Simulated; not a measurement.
# Se6Ti, PBE: a self-consistent calculation at fixed positions

Program: an electronic-structure code (development build), plane waves with its own PAW datasets. The cell is a crystal's, with a point defect. It was generated, and needn't be a real material.

## Input

Lengths are in Å, energies in eV and positions fractional. Keys for the starting density, mixing and convergence are left out.

```yaml
crystal:
  lattice:
    - [6.703787, 0.076726, -0.090018]
    - [-3.285447, 5.678997, 0.045749]
    - [-3.405078, 1.868134, 5.581272]
  atoms:
    - { symbol: Se, position: [0.823176, 0.743048, 0.732167] }
    - { symbol: Se, position: [0.232707, 0.308219, 0.76002] }
    - { symbol: Se, position: [0.704394, 0.208997, 0.763592] }
    - { symbol: Se, position: [0.176187, 0.237664, 0.270989] }
    - { symbol: Se, position: [0.749222, 0.71723, 0.2185] }
    - { symbol: Se, position: [0.305608, 0.823557, 0.20262] }
    - { symbol: Ti, position: [0.016386, 0.999663, 0.014977] }
kpoints:
  mp_grid: { grid: [4, 4, 3], shift: [0.5, 0.5, 0.0] }
magnetization:
  spin_polarized: false
scf:
  occupations: { method: fermi_dirac }
  lower_state_search: "off"
hamiltonian:
  pseudopotentials: { kind: paw }
  xc: pbe
basis:
  ecutwfc: 420
```

## Result

- Free energy: -35312.1988 eV per cell, -5044.5998 eV per atom (its zero depends on the PAW datasets)
- Energy extrapolated to zero smearing: -35312.0736 eV per cell
- Valence electrons: 108
- k-points at the start of the run: 24
- Spin: not polarised

Electrons near each atom are the smooth valence density's integral over a sphere (radii in Å: Se 1.40, Ti 1.40). The spheres may overlap, only waves up to 11 Å⁻¹ are summed, and the values aren't ionic charges.

| Atom | Electrons |
|---|---|
| Se 1 | 14.62 |
| Se 2 | 14.76 |
| Se 3 | 14.68 |
| Se 4 | 14.72 |
| Se 5 | 14.79 |
| Se 6 | 14.84 |
| Ti 7 | 11.67 |

Long-wave Fourier components of the smooth valence density, as its integral over the cell times exp(-iG·r), in electrons:

| h k l | d, Å | Re | Im |
|---|---|---|---|
| 0 0 1 | 5.535 | 15.6 | -0.14 |
| 1 0 0 | 5.470 | 15.2 | -0.68 |
| 1 -1 -1 | 5.451 | 3.51 | 1.62 |
| 0 1 0 | 5.404 | 12.4 | -0.31 |
| 1 0 -1 | 4.830 | 28.9 | -2.76 |
| 0 1 1 | 4.710 | 33.7 | -2.44 |
| 1 -1 0 | 4.661 | 31.8 | -0.87 |
| 1 -1 -2 | 3.398 | -7.49 | -1.75 |
| 0 1 -1 | 3.358 | -11.1 | 9.81 |
| 2 -1 -1 | 3.350 | -20.7 | -2.60 |
| 1 0 1 | 3.347 | -13.9 | -0.27 |
| 1 1 0 | 3.346 | -17.2 | -4.00 |
| 1 -2 -1 | 3.280 | -17.3 | 2.99 |
| 1 0 -2 | 2.916 | 0.11 | -2.41 |

This state isn't known to be the ground state.
